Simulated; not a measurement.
# Cl2F2K2SeSnCa3, a composed functional: a self-consistent calculation at fixed positions

Program: an electronic-structure code (development build), plane waves with its own PAW datasets. The cell is a stack of two films. It was generated, and needn't be a real material.

## Input

Lengths are in Å, energies in eV and positions fractional. Keys for the starting density, mixing and convergence are left out.

```yaml
crystal:
  lattice:
    - [4.850492, 0.026166, -0.086979]
    - [0.043111, 8.043576, -0.026902]
    - [-0.148525, -0.027881, 8.198748]
  atoms:
    - { symbol: Cl, position: [0.430905, 0.214171, 0.426939] }
    - { symbol: Cl, position: [0.929978, 0.285196, 0.042043] }
    - { symbol: F, position: [0.905543, 0.680557, 0.11671] }
    - { symbol: F, position: [0.436749, 0.823025, 0.348815] }
    - { symbol: K, position: [0.396391, 0.528472, 0.200157] }
    - { symbol: K, position: [0.978825, 0.994287, 0.289188] }
    - { symbol: Se, position: [0.173965, 0.086602, 0.864042] }
    - { symbol: Sn, position: [0.700005, 0.537954, 0.867242] }
    - { symbol: Ca, position: [0.700042, 0.296775, 0.649249] }
    - { symbol: Ca, position: [0.697964, 0.804378, 0.635279] }
    - { symbol: Ca, position: [0.208358, 0.550215, 0.861691] }
kpoints:
  mp_grid: { grid: [4, 3, 3], shift: [0.5, 0.5, 0.5] }
magnetization:
  spin_polarized: false
scf:
  occupations: { method: fermi_dirac }
  lower_state_search: "off"
hamiltonian:
  pseudopotentials: { kind: paw }
  xc: { exchange: { rpbe: 0.7, slater: 0.3 }, correlation: pbe }
basis:
  ecutwfc: 420
```

## Result

- Free energy: -23592.3300 eV per cell, -2144.7573 eV per atom (its zero depends on the PAW datasets)
- Energy extrapolated to zero smearing: -23592.2438 eV per cell
- Valence electrons: 106
- k-points at the start of the run: 18
- Spin: not polarised

Electrons near each atom are the smooth valence density's integral over a sphere (radii in Å: Cl 1.28, F 0.96, K 1.40, Se 1.40, Sn 1.40, Ca 1.40). The spheres may overlap, only waves up to 11 Å⁻¹ are summed, and the values aren't ionic charges.

| Atom | Electrons |
|---|---|
| Cl 1 | 6.30 |
| Cl 2 | 6.23 |
| F 3 | 6.63 |
| F 4 | 6.64 |
| K 5 | 7.87 |
| K 6 | 7.83 |
| Se 7 | 14.80 |
| Sn 8 | 12.72 |
| Ca 9 | 8.69 |
| Ca 10 | 8.34 |
| Ca 11 | 8.91 |

Long-wave Fourier components of the smooth valence density, as its integral over the cell times exp(-iG·r), in electrons:

| h k l | d, Å | Re | Im |
|---|---|---|---|
| 0 0 1 | 8.195 | 15.4 | 11.5 |
| 0 1 0 | 8.043 | -7.31 | -0.48 |
| 0 1 -1 | 5.759 | -23.9 | 5.49 |
| 0 1 1 | 5.722 | -6.65 | -6.89 |
| 1 0 0 | 4.848 | 0.41 | 3.24 |
| 1 0 -1 | 4.240 | 25.1 | -7.78 |
| 1 1 0 | 4.172 | 4.54 | -16.0 |
| 1 -1 0 | 4.133 | 17.2 | -7.29 |
| 1 0 1 | 4.108 | 11.5 | -6.01 |
| 0 0 2 | 4.097 | -12.2 | 16.8 |
| 0 2 0 | 4.021 | 5.09 | -13.5 |
| 1 1 -1 | 3.770 | -12.0 | -6.08 |
| 1 -1 -1 | 3.731 | -2.25 | -7.19 |
| 1 1 1 | 3.667 | 12.9 | -16.4 |

This state isn't known to be the ground state.
